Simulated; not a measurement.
# SrCu4Si8, a composed functional +U: a self-consistent calculation at fixed positions

Program: an electronic-structure code (development build), plane waves with its own PAW datasets. The cell is a known structure type with other elements put in, at an estimated volume. It was generated, and needn't be a real material.

## Input

Lengths are in Å, energies in eV and positions fractional. Keys for the starting density, mixing and convergence are left out.

```yaml
crystal:
  lattice:
    - [0.0, 0.0, 5.147215]
    - [4.320335, -4.320335, 2.573608]
    - [4.320335, 4.320335, -2.573608]
  atoms:
    - { symbol: Sr, position: [0.0, 0.0, 0.0] }
    - { symbol: Cu, position: [0.5, 0.0, 0.5] }
    - { symbol: Cu, position: [0.5, 0.5, 0.0] }
    - { symbol: Cu, position: [0.0, 0.0, 0.5] }
    - { symbol: Cu, position: [0.0, 0.5, 0.0] }
    - { symbol: Si, position: [0.0, 0.34633, 0.34633] }
    - { symbol: Si, position: [0.34633, 0.65367, 0.34633] }
    - { symbol: Si, position: [0.0, 0.65367, 0.65367] }
    - { symbol: Si, position: [0.65367, 0.34633, 0.65367] }
    - { symbol: Si, position: [0.5, 0.78473, 0.78473] }
    - { symbol: Si, position: [0.28473, 0.21527, 0.78473] }
    - { symbol: Si, position: [0.5, 0.21527, 0.21527] }
    - { symbol: Si, position: [0.71527, 0.78473, 0.21527] }
kpoints:
  mp_grid: { grid: [4, 3, 3], shift: [0.5, 0.5, 0.5] }
magnetization:
  spin_polarized: false
scf:
  occupations: { method: fermi_dirac }
  lower_state_search: "off"
hamiltonian:
  pseudopotentials: { kind: paw }
  xc: { exchange: { rpbe: 0.19, rpw86: 0.81 }, correlation: pbesol }
  hubbard:
    projectors: all-electron-ortho-atomic
    sites: [{ species: Cu, l: d, u_eff: 4.46 }]
basis:
  ecutwfc: 420
```

## Result

- Free energy: -35379.8238 eV per cell, -2721.5249 eV per atom (its zero depends on the PAW datasets)
- Energy extrapolated to zero smearing: -35379.7243 eV per cell
- Valence electrons: 118
- k-points at the start of the run: 12
- Spin: not polarised

Electrons near each atom are the smooth valence density's integral over a sphere (radii in Å: Sr 1.40, Cu 1.40, Si 1.40). The spheres may overlap, only waves up to 11 Å⁻¹ are summed, and the values aren't ionic charges.

| Atom | Electrons |
|---|---|
| Sr 1 | 8.28 |
| Cu 2 | 18.90 |
| Cu 3 | 18.90 |
| Cu 4 | 18.91 |
| Cu 5 | 18.91 |
| Si 6 | 3.26 |
| Si 7 | 3.27 |
| Si 8 | 3.26 |
| Si 9 | 3.27 |
| Si 10 | 3.47 |
| Si 11 | 3.47 |
| Si 12 | 3.47 |
| Si 13 | 3.47 |

Eigenvalues of the Hubbard occupation matrices (for one spin):

- Cu 2 3d: 0.97 0.97 0.98 0.98 0.99
- Cu 3 3d: 0.97 0.97 0.98 0.98 0.99
- Cu 4 3d: 0.97 0.97 0.98 0.98 0.99
- Cu 5 3d: 0.97 0.97 0.98 0.98 0.99

Long-wave Fourier components of the smooth valence density, as its integral over the cell times exp(-iG·r), in electrons:

| h k l | d, Å | Re | Im |
|---|---|---|---|
| 0 1 0 | 6.110 | 3.87 | 0.00 |
| 0 0 1 | 6.110 | 3.87 | 0.00 |
| 1 1 -1 | 4.422 | 3.15 | 0.00 |
| 1 0 0 | 4.422 | 3.16 | 0.00 |
| 1 0 -1 | 4.422 | 3.17 | 0.00 |
| 1 1 0 | 4.422 | 3.17 | 0.00 |
| 0 1 -1 | 4.320 | -56.4 | 0.00 |
| 0 1 1 | 4.320 | -56.4 | 0.00 |
| 1 0 1 | 3.090 | 4.23 | 0.00 |
| 1 0 -2 | 3.090 | 4.22 | 0.00 |
| 1 1 -2 | 3.090 | 4.22 | 0.00 |
| 1 2 0 | 3.090 | 4.22 | 0.00 |
| 1 2 -1 | 3.090 | 4.22 | 0.00 |
| 1 -1 0 | 3.090 | 4.23 | 0.00 |

This state isn't known to be the ground state.
